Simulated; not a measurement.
# Pt5Ce, BLYP: a self-consistent calculation at fixed positions

Program: an electronic-structure code (development build), plane waves with its own PAW datasets. The cell is strained, with displaced atoms. It was generated, and needn't be a real material.

## Input

Lengths are in Å, energies in eV and positions fractional. Keys for the starting density, mixing and convergence are left out.

```yaml
crystal:
  lattice:
    - [5.205539, -0.005346, 0.007142]
    - [-2.607399, 4.525821, -0.008052]
    - [0.005829, -0.004223, 4.355425]
  atoms:
    - { symbol: Pt, position: [0.488258, 0.02011, 0.488679] }
    - { symbol: Pt, position: [0.513926, 0.498862, 0.495893] }
    - { symbol: Pt, position: [0.001482, 0.502826, 0.497054] }
    - { symbol: Ce, position: [0.047268, 0.030391, 0.008516] }
    - { symbol: Pt, position: [0.364294, 0.694225, 0.004439] }
    - { symbol: Pt, position: [0.685903, 0.348303, 0.98754] }
kpoints:
  mp_grid: { grid: [4, 4, 4], shift: [0.5, 0.5, 0.0] }
magnetization:
  spin_polarized: false
scf:
  occupations: { method: fermi_dirac }
  lower_state_search: "off"
hamiltonian:
  pseudopotentials: { kind: paw }
  xc: blyp
basis:
  ecutwfc: 420
```

## Result

- Free energy: -69342.9703 eV per cell, -11557.1617 eV per atom (its zero depends on the PAW datasets)
- Energy extrapolated to zero smearing: -69342.8547 eV per cell
- Valence electrons: 102
- k-points at the start of the run: 32
- Spin: not polarised

Electrons near each atom are the smooth valence density's integral over a sphere (radii in Å: Pt 1.40, Ce 1.40). The spheres may overlap, only waves up to 11 Å⁻¹ are summed, and the values aren't ionic charges.

| Atom | Electrons |
|---|---|
| Pt 1 | 17.42 |
| Pt 2 | 17.41 |
| Pt 3 | 17.36 |
| Ce 4 | 9.38 |
| Pt 5 | 17.26 |
| Pt 6 | 17.37 |

Long-wave Fourier components of the smooth valence density, as its integral over the cell times exp(-iG·r), in electrons:

| h k l | d, Å | Re | Im |
|---|---|---|---|
| 0 1 0 | 4.523 | -20.1 | -1.32 |
| 1 -1 0 | 4.516 | -20.8 | -4.76 |
| 1 0 0 | 4.508 | -21.9 | 0.18 |
| 0 0 1 | 4.355 | -6.57 | -1.31 |
| 0 1 -1 | 3.140 | 4.95 | 2.77 |
| 1 -1 1 | 3.140 | 5.46 | 3.31 |
| 1 0 1 | 3.134 | 2.82 | 0.85 |
| 0 1 1 | 3.134 | 6.67 | 0.83 |
| 1 0 -1 | 3.130 | 5.15 | -0.12 |
| 1 -1 -1 | 3.130 | 3.81 | 3.05 |
| 1 -2 0 | 2.612 | 13.1 | 0.51 |
| 1 1 0 | 2.607 | 11.4 | -6.98 |
| 2 -1 0 | 2.603 | 11.8 | -0.49 |
| 0 2 0 | 2.262 | 16.7 | -0.66 |

This state isn't known to be the ground state.
